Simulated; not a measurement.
# NdH2, PBE: a self-consistent calculation at fixed positions

Program: an electronic-structure code (development build), plane waves with its own PAW datasets. The cell is a known structure type with other elements put in, then strained and with its atoms displaced. It was generated, and needn't be a real material.

## Input

Lengths are in Å, energies in eV and positions fractional. Keys for the starting density, mixing and convergence are left out.

```yaml
crystal:
  lattice:
    - [0.00647, 2.652756, 2.643351]
    - [2.633388, 0.019935, 2.629886]
    - [2.643012, 2.648914, 0.010311]
  atoms:
    - { symbol: Nd, position: [0.893856, 0.041525, 0.993292] }
    - { symbol: H, position: [0.264568, 0.225372, 0.263608] }
    - { symbol: H, position: [0.755642, 0.770423, 0.719111] }
kpoints:
  mp_grid: { grid: [6, 6, 6], shift: [0.0, 0.0, 0.5] }
magnetization:
  spin_polarized: false
scf:
  occupations: { method: fermi_dirac }
  lower_state_search: "off"
hamiltonian:
  pseudopotentials: { kind: paw }
  xc: pbe
basis:
  ecutwfc: 420
```

## Result

- Free energy: -7362.3628 eV per cell, -2454.1209 eV per atom (its zero depends on the PAW datasets)
- Energy extrapolated to zero smearing: -7362.0943 eV per cell
- Valence electrons: 16
- k-points at the start of the run: 108
- Spin: not polarised

Electrons near each atom are the smooth valence density's integral over a sphere (radii in Å: Nd 1.40, H 0.66). The spheres may overlap, only waves up to 11 Å⁻¹ are summed, and the values aren't ionic charges.

| Atom | Electrons |
|---|---|
| Nd 1 | 11.63 |
| H 2 | 0.72 |
| H 3 | 0.71 |

Long-wave Fourier components of the smooth valence density, as its integral over the cell times exp(-iG·r), in electrons:

| h k l | d, Å | Re | Im |
|---|---|---|---|
| 1 1 1 | 3.058 | 6.05 | 2.87 |
| 1 0 0 | 3.048 | 5.17 | 4.08 |
| 0 0 1 | 3.042 | 6.40 | 0.27 |
| 0 1 0 | 3.027 | 6.59 | -1.69 |
| 1 0 1 | 2.641 | 2.80 | 3.64 |
| 0 1 1 | 2.635 | 3.97 | -1.29 |
| 1 1 0 | 2.631 | 3.66 | 2.25 |
| 2 1 1 | 1.872 | 2.06 | 2.32 |
| 1 1 2 | 1.871 | 3.21 | 1.30 |
| 1 0 -1 | 1.863 | 3.00 | 1.43 |
| 1 2 1 | 1.861 | 3.43 | 0.50 |
| 1 -1 0 | 1.860 | 2.42 | 2.01 |
| 0 1 -1 | 1.856 | 3.30 | -0.80 |
| 2 1 2 | 1.598 | 0.45 | 1.30 |

This state isn't known to be the ground state.
